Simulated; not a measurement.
# Co3B2Ce, r2SCAN: a self-consistent calculation at fixed positions

Program: an electronic-structure code (development build), plane waves with its own PAW datasets. The cell is strained, with displaced atoms. It was generated, and needn't be a real material.

## Input

Lengths are in Å, energies in eV and positions fractional. Keys for the starting density, mixing and convergence are left out.

```yaml
crystal:
  lattice:
    - [5.1046027, 0.08419362, 0.04013228]
    - [-2.47938761, 4.27273354, -0.06567033]
    - [0.02409047, -0.03161011, 3.05329345]
  atoms:
    - { symbol: Co, position: [0.50119662, 0.00205842, 0.49757177] }
    - { symbol: Co, position: [0.50470368, 0.50184084, 0.49939689] }
    - { symbol: Co, position: [0.99817659, 0.49741022, 0.50133865] }
    - { symbol: B, position: [0.33619638, 0.66390205, 0.99835653] }
    - { symbol: B, position: [0.66870897, 0.3351998, 0.00821724] }
    - { symbol: Ce, position: [0.00339677, 0.9986477, 0.99494467] }
kpoints:
  mp_grid: { grid: [4, 4, 6], shift: [0.0, 0.0, 0.5] }
magnetization:
  spin_polarized: false
scf:
  occupations: { method: fermi_dirac }
  lower_state_search: standard
hamiltonian:
  pseudopotentials: { kind: paw }
  xc: r2scan
basis:
  ecutwfc: 500
```

## Result

- Free energy: -22299.6263 eV per cell, -3716.6044 eV per atom (its zero depends on the PAW datasets)
- Energy extrapolated to zero smearing: -22299.5611 eV per cell
- Valence electrons: 69
- k-points at the start of the run: 48
- Spin: not polarised

Electrons near each atom are the smooth valence density's integral over a sphere (radii in Å: Co 1.39, B 1.15, Ce 1.40). The spheres may overlap, only waves up to 11 Å⁻¹ are summed, and the values aren't ionic charges.

| Atom | Electrons |
|---|---|
| Co 1 | 17.35 |
| Co 2 | 17.39 |
| Co 3 | 17.32 |
| B 4 | 2.95 |
| B 5 | 2.98 |
| Ce 6 | 9.46 |

Long-wave Fourier components of the smooth valence density, as its integral over the cell times exp(-iG·r), in electrons:

| h k l | d, Å | Re | Im |
|---|---|---|---|
| 1 0 0 | 4.457 | -9.31 | 0.59 |
| 1 -1 0 | 4.328 | -9.27 | -0.46 |
| 0 1 0 | 4.312 | -9.38 | -0.20 |
| 0 0 1 | 3.053 | -30.7 | -0.05 |
| 2 -1 0 | 2.551 | -6.38 | 0.21 |
| 1 1 0 | 2.541 | -6.40 | -0.62 |
| 1 -1 1 | 2.524 | 13.5 | 0.30 |
| 1 0 1 | 2.522 | 13.6 | -0.17 |
| 0 1 -1 | 2.517 | 13.6 | 0.33 |
| 1 0 -1 | 2.515 | 13.5 | -1.05 |
| 1 -2 0 | 2.469 | -6.52 | -0.53 |
| 0 1 1 | 2.467 | 13.2 | 0.11 |
| 1 -1 -1 | 2.466 | 13.3 | -0.01 |
| 2 0 0 | 2.229 | 32.7 | -0.60 |

This state isn't known to be the ground state.
